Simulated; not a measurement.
# ScS2, PBE: a self-consistent calculation at fixed positions

Program: an electronic-structure code (development build), plane waves with its own PAW datasets. The cell is a known structure type with other elements put in, at an estimated volume. It was generated, and needn't be a real material.

## Input

Lengths are in Å, energies in eV and positions fractional. Keys for the starting density, mixing and convergence are left out.

```yaml
crystal:
  lattice:
    - [3.256461, 0.0, 0.0]
    - [-1.628231, 2.82018, 0.0]
    - [-1.628231, 0.94006, 6.304264]
  atoms:
    - { symbol: Sc, position: [0.0, 0.0, 0.0] }
    - { symbol: S, position: [0.2516, 0.7484, 0.7548] }
    - { symbol: S, position: [0.4151, 0.5849, 0.2453] }
kpoints:
  mp_grid: { grid: [6, 6, 3], shift: [0.0, 0.0, 0.5] }
magnetization:
  spin_polarized: false
scf:
  occupations: { method: fermi_dirac, width: 0.0735 }
  lower_state_search: "off"
hamiltonian:
  pseudopotentials: { kind: paw }
  xc: pbe
basis:
  ecutwfc: 420
```

## Result

- Free energy: -3942.4057 eV per cell, -1314.1352 eV per atom (its zero depends on the PAW datasets)
- Energy extrapolated to zero smearing: -3942.3652 eV per cell
- Valence electrons: 23
- k-points at the start of the run: 34
- Spin: not polarised

Electrons near each atom are the smooth valence density's integral over a sphere (radii in Å: Sc 1.40, S 1.32). The spheres may overlap, only waves up to 11 Å⁻¹ are summed, and the values aren't ionic charges.

| Atom | Electrons |
|---|---|
| Sc 1 | 10.14 |
| S 2 | 5.35 |
| S 3 | 5.35 |

Long-wave Fourier components of the smooth valence density, as its integral over the cell times exp(-iG·r), in electrons:

| h k l | d, Å | Re | Im |
|---|---|---|---|
| 0 0 1 | 6.304 | 9.68 | 0.00 |
| 0 0 2 | 3.152 | 0.93 | 0.00 |
| 0 1 0 | 2.789 | 3.98 | 3.53 |
| 1 0 0 | 2.789 | 3.98 | -3.53 |
| 1 -1 -1 | 2.789 | 3.98 | 3.53 |
| 0 1 1 | 2.703 | 4.68 | 2.02 |
| 1 0 -1 | 2.703 | 4.68 | -2.02 |
| 1 -1 0 | 2.703 | 4.68 | 2.02 |
| 0 1 -1 | 2.422 | 5.92 | -1.16 |
| 1 0 1 | 2.422 | 5.92 | 1.16 |
| 1 -1 -2 | 2.422 | 5.92 | -1.16 |
| 0 1 2 | 2.261 | 5.90 | -1.80 |
| 1 0 -2 | 2.261 | 5.90 | 1.80 |
| 1 -1 1 | 2.261 | 5.90 | -1.80 |

This state isn't known to be the ground state.
